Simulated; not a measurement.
# PCuHfBi6Mo2, r2SCAN: a self-consistent calculation at fixed positions

Program: an electronic-structure code (development build), plane waves with its own PAW datasets. The cell is a stack of two films. It was generated, and needn't be a real material.

## Input

Lengths are in Å, energies in eV and positions fractional. Keys for the starting density, mixing and convergence are left out.

```yaml
crystal:
  lattice:
    - [6.23404, -0.069631, 0.061902]
    - [-0.046172, 4.210356, -0.013124]
    - [0.107147, -0.034258, 10.963719]
  atoms:
    - { symbol: P, position: [0.15829, 0.60456, 0.185192] }
    - { symbol: Cu, position: [0.586058, 0.581019, 0.188199] }
    - { symbol: Hf, position: [0.94545, 0.083497, 0.072391] }
    - { symbol: Bi, position: [0.766822, 0.301236, 0.552124] }
    - { symbol: Bi, position: [0.30568, 0.351232, 0.868503] }
    - { symbol: Bi, position: [0.515002, 0.797494, 0.381624] }
    - { symbol: Bi, position: [0.047934, 0.823957, 0.714467] }
    - { symbol: Bi, position: [0.002441, 0.734829, 0.378106] }
    - { symbol: Bi, position: [0.510193, 0.808664, 0.735626] }
    - { symbol: Mo, position: [0.301214, 0.372298, 0.551906] }
    - { symbol: Mo, position: [0.766925, 0.375636, 0.883081] }
kpoints:
  mp_grid: { grid: [3, 4, 2], shift: [0.0, 0.5, 0.0] }
magnetization:
  spin_polarized: false
scf:
  occupations: { method: fermi_dirac }
  lower_state_search: "off"
hamiltonian:
  pseudopotentials: { kind: paw }
  xc: r2scan
basis:
  ecutwfc: 500
```

## Result

- Free energy: -107513.5304 eV per cell, -9773.9573 eV per atom (its zero depends on the PAW datasets)
- Energy extrapolated to zero smearing: -107513.3449 eV per cell
- Valence electrons: 168
- k-points at the start of the run: 12
- Spin: not polarised

Electrons near each atom are the smooth valence density's integral over a sphere (radii in Å: P 1.39, Cu 1.40, Hf 1.40, Bi 1.40, Mo 1.40). The spheres may overlap, only waves up to 11 Å⁻¹ are summed, and the values aren't ionic charges.

| Atom | Electrons |
|---|---|
| P 1 | 4.59 |
| Cu 2 | 18.38 |
| Hf 3 | 23.70 |
| Bi 4 | 12.94 |
| Bi 5 | 13.00 |
| Bi 6 | 12.98 |
| Bi 7 | 12.93 |
| Bi 8 | 13.00 |
| Bi 9 | 13.05 |
| Mo 10 | 12.43 |
| Mo 11 | 12.44 |

Long-wave Fourier components of the smooth valence density, as its integral over the cell times exp(-iG·r), in electrons:

| h k l | d, Å | Re | Im |
|---|---|---|---|
| 0 0 1 | 10.962 | -0.19 | 4.19 |
| 1 0 0 | 6.232 | 2.77 | 12.9 |
| 0 0 2 | 5.481 | -3.37 | -6.91 |
| 1 0 1 | 5.464 | 25.6 | 7.59 |
| 1 0 -1 | 5.373 | 0.91 | 10.1 |
| 0 1 0 | 4.210 | -12.2 | 6.29 |
| 1 0 2 | 4.156 | 28.1 | -5.43 |
| 1 0 -2 | 4.076 | 12.4 | 14.7 |
| 0 1 -1 | 3.938 | -8.73 | -19.3 |
| 0 1 1 | 3.922 | 22.4 | -15.5 |
| 0 0 3 | 3.654 | -15.6 | -14.2 |
| 1 -1 0 | 3.525 | 22.3 | 13.2 |
| 1 1 0 | 3.453 | 29.3 | -10.7 |
| 1 -1 1 | 3.371 | 26.7 | -5.50 |

This state isn't known to be the ground state.
